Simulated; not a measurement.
# Sm2Ni2Al8, r2SCAN: a self-consistent calculation at fixed positions

Program: an electronic-structure code (development build), plane waves with its own PAW datasets. The cell matches entry 8100093 of the Crystallography Open Database, at 1.039 times its volume per atom.

## Input

Lengths are in Å, energies in eV and positions fractional. Keys for the starting density, mixing and convergence are left out.

```yaml
crystal:
  lattice:
    - [4.147025, 0.0, 0.0]
    - [2.073512, -7.890366, 0.0]
    - [0.0, 0.0, -6.694303]
  atoms:
    - { symbol: Sm, position: [0.38404, 0.23192, 0.75] }
    - { symbol: Sm, position: [0.61596, 0.76808, 0.25] }
    - { symbol: Ni, position: [0.72547, 0.54906, 0.75] }
    - { symbol: Ni, position: [0.27453, 0.45094, 0.25] }
    - { symbol: Al, position: [0.19004, 0.61992, 0.9473] }
    - { symbol: Al, position: [0.80996, 0.38008, 0.4473] }
    - { symbol: Al, position: [0.80996, 0.38008, 0.0527] }
    - { symbol: Al, position: [0.19004, 0.61992, 0.5527] }
    - { symbol: Al, position: [0.578, 0.844, 0.75] }
    - { symbol: Al, position: [0.422, 0.156, 0.25] }
    - { symbol: Al, position: [0.0, 0.0, 0.0] }
    - { symbol: Al, position: [0.0, 0.0, 0.5] }
kpoints:
  mp_grid: { grid: [5, 3, 3], shift: [0.0, 0.5, 0.5] }
magnetization:
  spin_polarized: false
scf:
  occupations: { method: gaussian, width: 0.1388 }
  lower_state_search: standard
hamiltonian:
  pseudopotentials: { kind: paw }
  xc: r2scan
basis:
  ecutwfc: 500
```

## Result

- Free energy: -32526.5657 eV per cell, -2710.5471 eV per atom (its zero depends on the PAW datasets)
- Energy extrapolated to zero smearing: -32526.5248 eV per cell
- Valence electrons: 92
- k-points at the start of the run: 16
- Spin: not polarised

Electrons near each atom are the smooth valence density's integral over a sphere (radii in Å: Sm 1.40, Ni 1.38, Al 1.40). The spheres may overlap, only waves up to 11 Å⁻¹ are summed, and the values aren't ionic charges.

| Atom | Electrons |
|---|---|
| Sm 1 | 13.74 |
| Sm 2 | 13.74 |
| Ni 3 | 17.99 |
| Ni 4 | 17.99 |
| Al 5 | 2.24 |
| Al 6 | 2.24 |
| Al 7 | 2.24 |
| Al 8 | 2.24 |
| Al 9 | 2.08 |
| Al 10 | 2.08 |
| Al 11 | 1.92 |
| Al 12 | 1.92 |

Long-wave Fourier components of the smooth valence density, as its integral over the cell times exp(-iG·r), in electrons:

| h k l | d, Å | Re | Im |
|---|---|---|---|
| 0 1 0 | 7.890 | -29.2 | 0.00 |
| 0 1 1 | 5.105 | 10.6 | 0.00 |
| 0 1 -1 | 5.105 | -10.6 | 0.00 |
| 1 0 0 | 4.011 | -19.0 | 0.00 |
| 1 1 0 | 4.011 | -19.0 | 0.00 |
| 0 2 0 | 3.945 | 5.57 | 0.00 |
| 1 0 1 | 3.441 | -15.5 | 0.00 |
| 1 0 -1 | 3.441 | 15.5 | 0.00 |
| 1 1 1 | 3.441 | 15.6 | 0.00 |
| 1 1 -1 | 3.441 | -15.6 | 0.00 |
| 0 2 1 | 3.399 | 20.7 | 0.00 |
| 0 2 -1 | 3.399 | -20.7 | 0.00 |
| 0 0 2 | 3.347 | -45.5 | 0.00 |
| 1 2 0 | 3.257 | 22.0 | 0.00 |

This state isn't known to be the ground state.
